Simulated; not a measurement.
# O6Cl2Co2Sr4, BLYP: a self-consistent calculation at fixed positions

Program: an electronic-structure code (development build), plane waves with its own PAW datasets. The cell is a slab in vacuum. It was generated, and needn't be a real material.

## Input

Lengths are in Å, energies in eV and positions fractional. Keys for the starting density, mixing and convergence are left out.

```yaml
crystal:
  lattice:
    - [14.368289, 0.0, 0.0]
    - [-0.005631, 3.98954, 0.0]
    - [0.0, 0.0, 19.43343434]
  atoms:
    - { symbol: O, position: [0.209683, 0.286488, 0.5471196] }
    - { symbol: O, position: [0.245171, 0.741363, 0.43739052] }
    - { symbol: O, position: [0.745272, 0.763019, 0.44397754] }
    - { symbol: O, position: [0.769237, 0.253453, 0.54792176] }
    - { symbol: Cl, position: [0.418241, 0.238934, 0.44782942] }
    - { symbol: Cl, position: [0.578988, 0.768709, 0.53781023] }
    - { symbol: Co, position: [0.221526, 0.255952, 0.46426888], spin: 3.0 }
    - { symbol: Co, position: [0.776028, 0.781524, 0.56260948], spin: -3.0 }
    - { symbol: Sr, position: [0.097002, 0.707394, 0.55349347] }
    - { symbol: Sr, position: [0.913199, 0.201945, 0.45302909] }
    - { symbol: O, position: [0.060667, 0.275199, 0.43871916] }
    - { symbol: O, position: [0.91713, 0.725681, 0.54073297] }
    - { symbol: Sr, position: [0.331194, 0.722277, 0.54462506] }
    - { symbol: Sr, position: [0.659794, 0.279752, 0.45513883] }
kpoints:
  mp_grid: { grid: [2, 5, 1], shift: [0.5, 0.5, 0.0] }
magnetization:
  spin_polarized: true
scf:
  occupations: { method: fermi_dirac, width: 0.1035 }
hamiltonian:
  pseudopotentials: { kind: paw }
  xc: blyp
efield:
  axis: 3
  dipole_correction: true
basis:
  ecutwfc: 420
```

## Result

- Free energy: -30086.9458 eV per cell, -2149.0676 eV per atom (its zero depends on the PAW datasets)
- Energy extrapolated to zero smearing: -30086.8049 eV per cell
- Valence electrons: 124
- k-points at the start of the run: 5
- Spin: collinear
- Total spin moment of the cell: about 0.2 μB

Electrons near each atom are the smooth valence density's integral over a sphere (radii in Å: O 0.95, Cl 1.28, Co 1.39, Sr 1.40). The spheres may overlap, only waves up to 11 Å⁻¹ are summed, and the values aren't ionic charges. The spin moments are the program's own, from other spheres that don't overlap.

| Atom | Electrons | Spin moment, μB |
|---|---|---|
| O 1 | 5.84 | 0.17 |
| O 2 | 5.51 | 0.42 |
| O 3 | 5.55 | -0.27 |
| O 4 | 5.57 | -0.35 |
| Cl 5 | 6.18 | 0.05 |
| Cl 6 | 6.24 | -0.03 |
| Co 7 | 17.20 | 2.19 |
| Co 8 | 16.20 | -2.37 |
| Sr 9 | 8.05 | 0.00 |
| Sr 10 | 8.14 | 0.01 |
| O 11 | 5.49 | 0.34 |
| O 12 | 5.53 | -0.21 |
| Sr 13 | 8.09 | 0.00 |
| Sr 14 | 8.19 | 0.00 |

Long-wave Fourier components of the smooth valence density, as its integral over the cell times exp(-iG·r), in electrons:

| h k l | d, Å | Re | Im |
|---|---|---|---|
| 0 0 1 | 19.433 | -116 | 0.73 |
| 1 0 0 | 14.368 | 12.8 | 0.17 |
| 1 0 1 | 11.553 | -18.3 | 1.34 |
| 1 0 -1 | 11.553 | -5.50 | -0.71 |
| 0 0 2 | 9.717 | 95.4 | -1.24 |
| 1 0 2 | 8.049 | 21.1 | -3.49 |
| 1 0 -2 | 8.049 | -2.49 | 0.16 |
| 2 0 0 | 7.184 | -39.4 | -2.43 |
| 2 0 1 | 6.738 | 34.9 | -0.33 |
| 2 0 -1 | 6.738 | 39.3 | 5.12 |
| 0 0 3 | 6.478 | -65.4 | 1.38 |
| 1 0 3 | 5.905 | -21.0 | 5.83 |
| 1 0 -3 | 5.905 | 9.82 | 1.34 |
| 2 0 2 | 5.777 | -26.2 | 2.39 |

This state isn't known to be the ground state.
